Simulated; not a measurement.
# Se6Pb6B2, PBE: a self-consistent calculation at fixed positions

Program: an electronic-structure code (development build), plane waves with its own PAW datasets. The cell is a known structure type with other elements put in, at an estimated volume. It was generated, and needn't be a real material.

## Input

Lengths are in Å, energies in eV and positions fractional. Keys for the starting density, mixing and convergence are left out.

```yaml
crystal:
  lattice:
    - [5.553375, 0.0, 0.0]
    - [0.0, 10.110607, 0.0]
    - [-0.90608, 0.0, 6.799776]
  atoms:
    - { symbol: Se, position: [0.6911, 0.25, 0.4512] }
    - { symbol: Se, position: [0.3089, 0.75, 0.5488] }
    - { symbol: Se, position: [0.2496, 0.0821, 0.1689] }
    - { symbol: Se, position: [0.7504, 0.5821, 0.8311] }
    - { symbol: Se, position: [0.7504, 0.9179, 0.8311] }
    - { symbol: Se, position: [0.2496, 0.4179, 0.1689] }
    - { symbol: Pb, position: [0.7322, 0.5582, 0.3327] }
    - { symbol: Pb, position: [0.2678, 0.0582, 0.6673] }
    - { symbol: Pb, position: [0.2678, 0.4418, 0.6673] }
    - { symbol: Pb, position: [0.7322, 0.9418, 0.3327] }
    - { symbol: Pb, position: [0.8088, 0.25, 0.981] }
    - { symbol: Pb, position: [0.1912, 0.75, 0.019] }
    - { symbol: B, position: [0.399, 0.25, 0.254] }
    - { symbol: B, position: [0.601, 0.75, 0.746] }
kpoints:
  mp_grid: { grid: [3, 2, 3], shift: [0.0, 0.5, 0.0] }
magnetization:
  spin_polarized: false
scf:
  occupations: { method: fermi_dirac }
  lower_state_search: "off"
hamiltonian:
  pseudopotentials: { kind: paw }
  xc: pbe
basis:
  ecutwfc: 420
```

## Result

- Free energy: -104565.1197 eV per cell, -7468.9371 eV per atom (its zero depends on the PAW datasets)
- Energy extrapolated to zero smearing: -104564.9745 eV per cell
- Valence electrons: 186
- k-points at the start of the run: 5
- Spin: not polarised

Electrons near each atom are the smooth valence density's integral over a sphere (radii in Å: Se 1.40, Pb 1.40, B 1.15). The spheres may overlap, only waves up to 11 Å⁻¹ are summed, and the values aren't ionic charges.

| Atom | Electrons |
|---|---|
| Se 1 | 15.06 |
| Se 2 | 15.06 |
| Se 3 | 15.11 |
| Se 4 | 15.11 |
| Se 5 | 15.11 |
| Se 6 | 15.11 |
| Pb 7 | 11.83 |
| Pb 8 | 11.83 |
| Pb 9 | 11.83 |
| Pb 10 | 11.83 |
| Pb 11 | 11.84 |
| Pb 12 | 11.84 |
| B 13 | 3.04 |
| B 14 | 3.04 |

Long-wave Fourier components of the smooth valence density, as its integral over the cell times exp(-iG·r), in electrons:

| h k l | d, Å | Re | Im |
|---|---|---|---|
| 0 0 1 | 6.800 | 0.48 | 0.00 |
| 0 1 1 | 5.642 | -20.8 | 0.00 |
| 0 1 -1 | 5.642 | 20.8 | 0.00 |
| 1 0 0 | 5.505 | -10.7 | 0.00 |
| 0 2 0 | 5.055 | 6.81 | 0.00 |
| 1 1 0 | 4.835 | 0.66 | 0.00 |
| 1 -1 0 | 4.835 | -0.66 | 0.00 |
| 1 0 -1 | 4.585 | 27.3 | 0.00 |
| 1 1 -1 | 4.176 | -15.8 | 0.00 |
| 1 -1 -1 | 4.176 | 15.8 | 0.00 |
| 0 2 1 | 4.057 | 3.99 | 0.00 |
| 0 2 -1 | 4.057 | 3.99 | 0.00 |
| 1 0 1 | 4.026 | 9.10 | 0.00 |
| 1 1 1 | 3.741 | -5.77 | 0.00 |

This state isn't known to be the ground state.
